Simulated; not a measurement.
# HgMn, r2SCAN: a self-consistent calculation at fixed positions

Program: an electronic-structure code (development build), plane waves with its own PAW datasets. The cell is a slab in vacuum. It was generated, and needn't be a real material.

## Input

Lengths are in Å, energies in eV and positions fractional. Keys for the starting density, mixing and convergence are left out.

```yaml
crystal:
  lattice:
    - [3.317533, 0.0, 0.0]
    - [-0.041829, 3.352312, 0.0]
    - [0.0, 0.0, 15.370945]
  atoms:
    - { symbol: Hg, position: [0.009022, 0.949638, 0.147003], spin: 0.6 }
    - { symbol: Mn, position: [0.495228, 0.561454, 0.057648], spin: -2.58 }
kpoints:
  mp_grid: { grid: [5, 5, 1], shift: [0.0, 0.5, 0.0] }
magnetization:
  spin_polarized: true
scf:
  occupations: { method: fermi_dirac }
  lower_state_search: "off"
hamiltonian:
  pseudopotentials: { kind: paw }
  xc: r2scan
basis:
  ecutwfc: 500
```

## Result

- Free energy: -17729.9178 eV per cell, -8864.9589 eV per atom (its zero depends on the PAW datasets)
- Valence electrons: 35
- Spin: collinear
- Total spin moment of the cell: about -4.6 μB

Electrons near each atom are the smooth valence density's integral over a sphere (radii in Å: Hg 1.40, Mn 1.40). The spheres may overlap, only waves up to 11 Å⁻¹ are summed, and the values aren't ionic charges. The spin moments are the program's own, from other spheres that don't overlap.

| Atom | Electrons | Spin moment, μB |
|---|---|---|
| Hg 1 | 18.69 | -0.04 |
| Mn 2 | 13.96 | -4.19 |

Long-wave Fourier components of the smooth valence density, as its integral over the cell times exp(-iG·r), in electrons:

| h k l | d, Å | Re | Im |
|---|---|---|---|
| 0 0 1 | 15.371 | 25.6 | -20.9 |
| 0 0 2 | 7.686 | 5.39 | -27.0 |
| 0 0 3 | 5.124 | -9.69 | -17.5 |
| 0 0 4 | 3.843 | -11.3 | -3.89 |
| 0 1 0 | 3.352 | 2.83 | 8.38 |
| 1 0 0 | 3.317 | 2.61 | -1.09 |
| 0 1 1 | 3.275 | 3.18 | -0.23 |
| 0 1 -1 | 3.275 | -6.43 | 12.9 |
| 1 0 1 | 3.243 | -2.72 | -7.45 |
| 1 0 -1 | 3.243 | -1.28 | 5.94 |
| 0 0 5 | 3.074 | -3.84 | 2.51 |
| 0 1 2 | 3.073 | -3.95 | -3.39 |
| 0 1 -2 | 3.073 | -16.9 | 7.05 |
| 1 0 2 | 3.046 | -12.0 | -5.26 |

This state isn't known to be the ground state.
